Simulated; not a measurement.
# Se2Ir2F6, a composed functional: a self-consistent calculation at fixed positions

Program: an electronic-structure code (development build), plane waves with its own PAW datasets. The cell is a known structure type with other elements put in, at an estimated volume. It was generated, and needn't be a real material.

## Input

Lengths are in Å, energies in eV and positions fractional. Keys for the starting density, mixing and convergence are left out.

```yaml
crystal:
  lattice:
    - [4.085326, 0.0, 0.0]
    - [0.0, 6.741986, 0.0]
    - [-0.716445, 0.0, 6.374155]
  atoms:
    - { symbol: Se, position: [0.56076, 0.25, 0.32661] }
    - { symbol: Se, position: [0.43924, 0.75, 0.67339] }
    - { symbol: Ir, position: [0.0, 0.0, 0.0] }
    - { symbol: Ir, position: [0.0, 0.5, 0.0] }
    - { symbol: F, position: [0.2979, 0.0407, 0.2873] }
    - { symbol: F, position: [0.7021, 0.5407, 0.7127] }
    - { symbol: F, position: [0.7021, 0.9593, 0.7127] }
    - { symbol: F, position: [0.2979, 0.4593, 0.2873] }
    - { symbol: F, position: [0.7088, 0.25, 0.0602] }
    - { symbol: F, position: [0.2912, 0.75, 0.9398] }
kpoints:
  mp_grid: { grid: [5, 3, 3], shift: [0.5, 0.5, 0.5] }
magnetization:
  spin_polarized: false
scf:
  occupations: { method: fermi_dirac }
  lower_state_search: "off"
hamiltonian:
  pseudopotentials: { kind: paw }
  xc: { exchange: r2scan, correlation: pbe }
basis:
  ecutwfc: 500
```

## Result

- Free energy: -39685.4587 eV per cell, -3968.5459 eV per atom (its zero depends on the PAW datasets)
- Energy extrapolated to zero smearing: -39685.3221 eV per cell
- Valence electrons: 108
- k-points at the start of the run: 16
- Spin: not polarised

Electrons near each atom are the smooth valence density's integral over a sphere (radii in Å: Se 1.40, Ir 1.40, F 0.96). The spheres may overlap, only waves up to 11 Å⁻¹ are summed, and the values aren't ionic charges.

| Atom | Electrons |
|---|---|
| Se 1 | 15.86 |
| Se 2 | 15.86 |
| Ir 3 | 15.78 |
| Ir 4 | 15.78 |
| F 5 | 6.78 |
| F 6 | 6.78 |
| F 7 | 6.78 |
| F 8 | 6.78 |
| F 9 | 6.80 |
| F 10 | 6.80 |

Long-wave Fourier components of the smooth valence density, as its integral over the cell times exp(-iG·r), in electrons:

| h k l | d, Å | Re | Im |
|---|---|---|---|
| 0 0 1 | 6.374 | 22.7 | 0.00 |
| 0 1 1 | 4.632 | -33.7 | 0.00 |
| 0 1 -1 | 4.632 | 33.7 | 0.00 |
| 1 0 0 | 4.060 | -8.39 | 0.00 |
| 1 0 -1 | 3.612 | 41.6 | 0.00 |
| 1 1 0 | 3.478 | 14.0 | 0.00 |
| 1 -1 0 | 3.478 | -14.0 | 0.00 |
| 0 2 0 | 3.371 | 7.32 | 0.00 |
| 1 0 1 | 3.263 | 21.1 | 0.00 |
| 0 0 2 | 3.187 | -2.89 | 0.00 |
| 1 1 -1 | 3.184 | -13.6 | 0.00 |
| 1 -1 -1 | 3.184 | 13.6 | 0.00 |
| 0 2 1 | 2.980 | 15.6 | 0.00 |
| 0 2 -1 | 2.980 | 15.6 | 0.00 |

This state isn't known to be the ground state.
